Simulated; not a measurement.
# Fe4O8H8, PBE: a self-consistent calculation at fixed positions

Program: an electronic-structure code (development build), plane waves with its own PAW datasets. The cell is a known structure type with other elements put in, at an estimated volume. It was generated, and needn't be a real material.

## Input

Lengths are in Å, energies in eV and positions fractional. Keys for the starting density, mixing and convergence are left out.

```yaml
crystal:
  lattice:
    - [4.16462311, -5.90808911, 0.0]
    - [1.3882077, 5.90808911, 0.0]
    - [0.0, 0.0, -3.58057217]
  atoms:
    - { symbol: Fe, position: [0.1586, 0.5242, 0.75], spin: 4.0 }
    - { symbol: Fe, position: [0.6586, 0.0242, 0.75], spin: 4.0 }
    - { symbol: Fe, position: [0.3414, 0.9758, 0.25], spin: 4.0 }
    - { symbol: Fe, position: [0.8414, 0.4758, 0.25], spin: 4.0 }
    - { symbol: O, position: [0.3549, 0.9353, 0.75] }
    - { symbol: O, position: [0.8549, 0.4353, 0.75] }
    - { symbol: O, position: [0.1451, 0.5647, 0.25] }
    - { symbol: O, position: [0.6451, 0.0647, 0.25] }
    - { symbol: O, position: [0.459, 0.623, 0.75] }
    - { symbol: O, position: [0.959, 0.123, 0.75] }
    - { symbol: O, position: [0.041, 0.877, 0.25] }
    - { symbol: O, position: [0.541, 0.377, 0.25] }
    - { symbol: H, position: [0.4907, 0.5279, 0.6076] }
    - { symbol: H, position: [0.9907, 0.0279, 0.6076] }
    - { symbol: H, position: [0.0093, 0.9721, 0.1076] }
    - { symbol: H, position: [0.5093, 0.4721, 0.1076] }
    - { symbol: H, position: [0.0093, 0.9721, 0.3924] }
    - { symbol: H, position: [0.5093, 0.4721, 0.3924] }
    - { symbol: H, position: [0.4907, 0.5279, 0.8924] }
    - { symbol: H, position: [0.9907, 0.0279, 0.8924] }
kpoints:
  mp_grid: { grid: [4, 4, 5], shift: [0.0, 0.0, 0.5] }
magnetization:
  spin_polarized: true
scf:
  occupations: { method: methfessel_paxton, width: 0.1256 }
hamiltonian:
  pseudopotentials: { kind: paw }
  xc: pbe
basis:
  ecutwfc: 420
```

## Result

- Free energy: -22562.1796 eV per cell, -1128.1090 eV per atom (its zero depends on the PAW datasets)
- Energy extrapolated to zero smearing: -22562.1818 eV per cell
- Valence electrons: 120
- k-points at the start of the run: 30
- Spin: collinear
- Total spin moment of the cell: about 0.2 μB

Electrons near each atom are the smooth valence density's integral over a sphere (radii in Å: Fe 1.40, O 0.95, H 0.66). The spheres may overlap, only waves up to 11 Å⁻¹ are summed, and the values aren't ionic charges. The spin moments are the program's own, from other spheres that don't overlap.

| Atom | Electrons | Spin moment, μB |
|---|---|---|
| Fe 1 | 18.07 | 0.04 |
| Fe 2 | 18.07 | 0.04 |
| Fe 3 | 18.07 | 0.04 |
| Fe 4 | 18.07 | 0.04 |
| O 5 | 5.90 | 0.01 |
| O 6 | 5.90 | 0.01 |
| O 7 | 5.90 | 0.01 |
| O 8 | 5.90 | 0.01 |
| O 9 | 6.30 | 0.00 |
| O 10 | 6.30 | 0.00 |
| O 11 | 6.30 | 0.00 |
| O 12 | 6.30 | 0.00 |
| H 13 | 1.42 | 0.00 |
| H 14 | 1.42 | 0.00 |
| H 15 | 1.42 | 0.00 |
| H 16 | 1.42 | 0.00 |
| H 17 | 1.42 | 0.00 |
| H 18 | 1.42 | 0.00 |
| H 19 | 1.42 | 0.00 |
| H 20 | 1.42 | 0.00 |

Long-wave Fourier components of the smooth valence density, as its integral over the cell times exp(-iG·r), in electrons:

| h k l | d, Å | Re | Im |
|---|---|---|---|
| 1 -1 0 | 5.908 | -40.4 | 0.00 |
| 1 -1 1 | 3.062 | -41.8 | 0.00 |
| 1 -1 -1 | 3.062 | 41.8 | 0.00 |
| 2 -2 0 | 2.954 | -0.46 | 0.00 |
| 2 0 0 | 2.703 | -3.66 | 0.00 |
| 1 1 0 | 2.703 | -3.66 | 0.00 |
| 2 -2 1 | 2.279 | 12.1 | 0.00 |
| 2 -2 -1 | 2.279 | -12.1 | 0.00 |
| 3 -1 0 | 2.269 | 49.8 | 0.00 |
| 0 2 0 | 2.269 | 49.8 | 0.00 |
| 2 0 1 | 2.157 | 13.5 | 0.00 |
| 2 0 -1 | 2.157 | -13.5 | 0.00 |
| 1 1 1 | 2.157 | -13.5 | 0.00 |
| 1 1 -1 | 2.157 | 13.5 | 0.00 |

This state isn't known to be the ground state.
